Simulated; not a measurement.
# O4Er2Rb2, revPBE: a self-consistent calculation at fixed positions

Program: an electronic-structure code (development build), plane waves with its own PAW datasets. The cell is disordered. It was generated, and needn't be a real material.

## Input

Lengths are in Å, energies in eV and positions fractional. Keys for the starting density, mixing and convergence are left out.

```yaml
crystal:
  lattice:
    - [5.4079, 1.107657, 0.1013]
    - [-0.380241, 4.64136, -0.35062]
    - [0.662426, 1.136929, 5.712981]
  atoms:
    - { symbol: O, position: [0.899206, 0.62684, 0.480049] }
    - { symbol: O, position: [0.350084, 0.236374, 0.77361] }
    - { symbol: O, position: [0.188998, 0.528603, 0.490067] }
    - { symbol: O, position: [0.511129, 0.297136, 0.432617] }
    - { symbol: Er, position: [0.007636, 0.581895, 0.085009] }
    - { symbol: Er, position: [0.342038, 0.006856, 0.207631] }
    - { symbol: Rb, position: [0.479255, 0.725966, 0.705034] }
    - { symbol: Rb, position: [0.928245, 0.146867, 0.720837] }
kpoints:
  mp_grid: { grid: [4, 4, 3], shift: [0.5, 0.0, 0.5] }
magnetization:
  spin_polarized: false
scf:
  occupations: { method: methfessel_paxton, width: 0.039 }
  lower_state_search: "off"
hamiltonian:
  pseudopotentials: { kind: paw }
  xc: revpbe
basis:
  ecutwfc: 420
```

## Result

- Free energy: -33000.0034 eV per cell, -4125.0004 eV per atom (its zero depends on the PAW datasets)
- Energy extrapolated to zero smearing: -33000.0024 eV per cell
- Valence electrons: 86
- k-points at the start of the run: 24
- Spin: not polarised

Electrons near each atom are the smooth valence density's integral over a sphere (radii in Å: O 0.95, Er 1.40, Rb 1.40). The spheres may overlap, only waves up to 11 Å⁻¹ are summed, and the values aren't ionic charges.

| Atom | Electrons |
|---|---|
| O 1 | 5.59 |
| O 2 | 5.52 |
| O 3 | 5.50 |
| O 4 | 5.43 |
| Er 5 | 20.07 |
| Er 6 | 20.03 |
| Rb 7 | 7.70 |
| Rb 8 | 7.61 |

Long-wave Fourier components of the smooth valence density, as its integral over the cell times exp(-iG·r), in electrons:

| h k l | d, Å | Re | Im |
|---|---|---|---|
| 0 0 1 | 5.755 | 2.75 | -12.3 |
| 1 0 0 | 5.415 | 5.42 | -20.6 |
| 0 1 0 | 4.617 | -4.92 | 3.31 |
| 1 0 1 | 4.293 | -0.34 | -6.08 |
| 0 1 1 | 3.776 | 7.54 | 0.85 |
| 1 1 0 | 3.705 | -25.6 | 0.98 |
| 1 0 -1 | 3.668 | 21.4 | -2.46 |
| 0 1 -1 | 3.449 | -4.52 | 9.23 |
| 1 1 1 | 3.409 | -13.1 | 13.3 |
| 1 -1 0 | 3.349 | -19.3 | -19.5 |
| 1 -1 1 | 2.933 | -32.9 | 11.1 |
| 1 1 -1 | 2.886 | -8.42 | -18.1 |
| 0 0 2 | 2.877 | -5.46 | -17.0 |
| 1 -1 -1 | 2.858 | 11.5 | -23.8 |

This state isn't known to be the ground state.
